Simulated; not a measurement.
# Zr2Fe4, r2SCAN: a self-consistent calculation at fixed positions

Program: an electronic-structure code (development build), plane waves with its own PAW datasets. The cell is a known structure type with other elements put in, at an estimated volume. It was generated, and needn't be a real material.

## Input

Lengths are in Å, energies in eV and positions fractional. Keys for the starting density, mixing and convergence are left out.

```yaml
crystal:
  lattice:
    - [0.0, 3.529845, 3.529845]
    - [3.529845, 0.0, 3.529845]
    - [3.529845, 3.529845, 0.0]
  atoms:
    - { symbol: Zr, position: [0.0, 0.0, 0.0] }
    - { symbol: Zr, position: [0.25, 0.25, 0.25] }
    - { symbol: Fe, position: [0.625, 0.625, 0.625] }
    - { symbol: Fe, position: [0.125, 0.625, 0.625] }
    - { symbol: Fe, position: [0.625, 0.625, 0.125] }
    - { symbol: Fe, position: [0.625, 0.125, 0.625] }
kpoints:
  mp_grid: { grid: [5, 5, 5], shift: [0.0, 0.0, 0.0] }
magnetization:
  spin_polarized: false
scf:
  occupations: { method: fermi_dirac, width: 0.1186 }
  lower_state_search: "off"
hamiltonian:
  pseudopotentials: { kind: paw }
  xc: r2scan
basis:
  ecutwfc: 500
```

## Result

- Free energy: -26332.2370 eV per cell, -4388.7062 eV per atom (its zero depends on the PAW datasets)
- Energy extrapolated to zero smearing: -26331.9968 eV per cell
- Valence electrons: 88
- k-points at the start of the run: 10
- Spin: not polarised

Electrons near each atom are the smooth valence density's integral over a sphere (radii in Å: Zr 1.40, Fe 1.40). The spheres may overlap, only waves up to 11 Å⁻¹ are summed, and the values aren't ionic charges.

| Atom | Electrons |
|---|---|
| Zr 1 | 10.03 |
| Zr 2 | 10.03 |
| Fe 3 | 15.98 |
| Fe 4 | 15.98 |
| Fe 5 | 15.98 |
| Fe 6 | 15.98 |

Long-wave Fourier components of the smooth valence density, as its integral over the cell times exp(-iG·r), in electrons:

| h k l | d, Å | Re | Im |
|---|---|---|---|
| 0 0 1 | 4.076 | -10.8 | 10.8 |
| 0 1 0 | 4.076 | -10.8 | 10.8 |
| 1 0 0 | 4.076 | -10.8 | 10.8 |
| 1 1 1 | 4.076 | -10.8 | -10.8 |
| 0 1 -1 | 2.496 | 9.13 | 0.00 |
| 1 0 -1 | 2.496 | 9.13 | 0.00 |
| 1 1 2 | 2.496 | 9.13 | 0.00 |
| 1 2 1 | 2.496 | 9.13 | 0.00 |
| 1 -1 0 | 2.496 | 9.13 | 0.00 |
| 2 1 1 | 2.496 | 9.13 | 0.00 |
| 0 1 2 | 2.129 | 16.1 | 16.1 |
| 0 2 1 | 2.129 | 16.1 | 16.1 |
| 1 0 2 | 2.129 | 16.1 | 16.1 |
| 1 1 -1 | 2.129 | 16.1 | -16.1 |

This state isn't known to be the ground state.
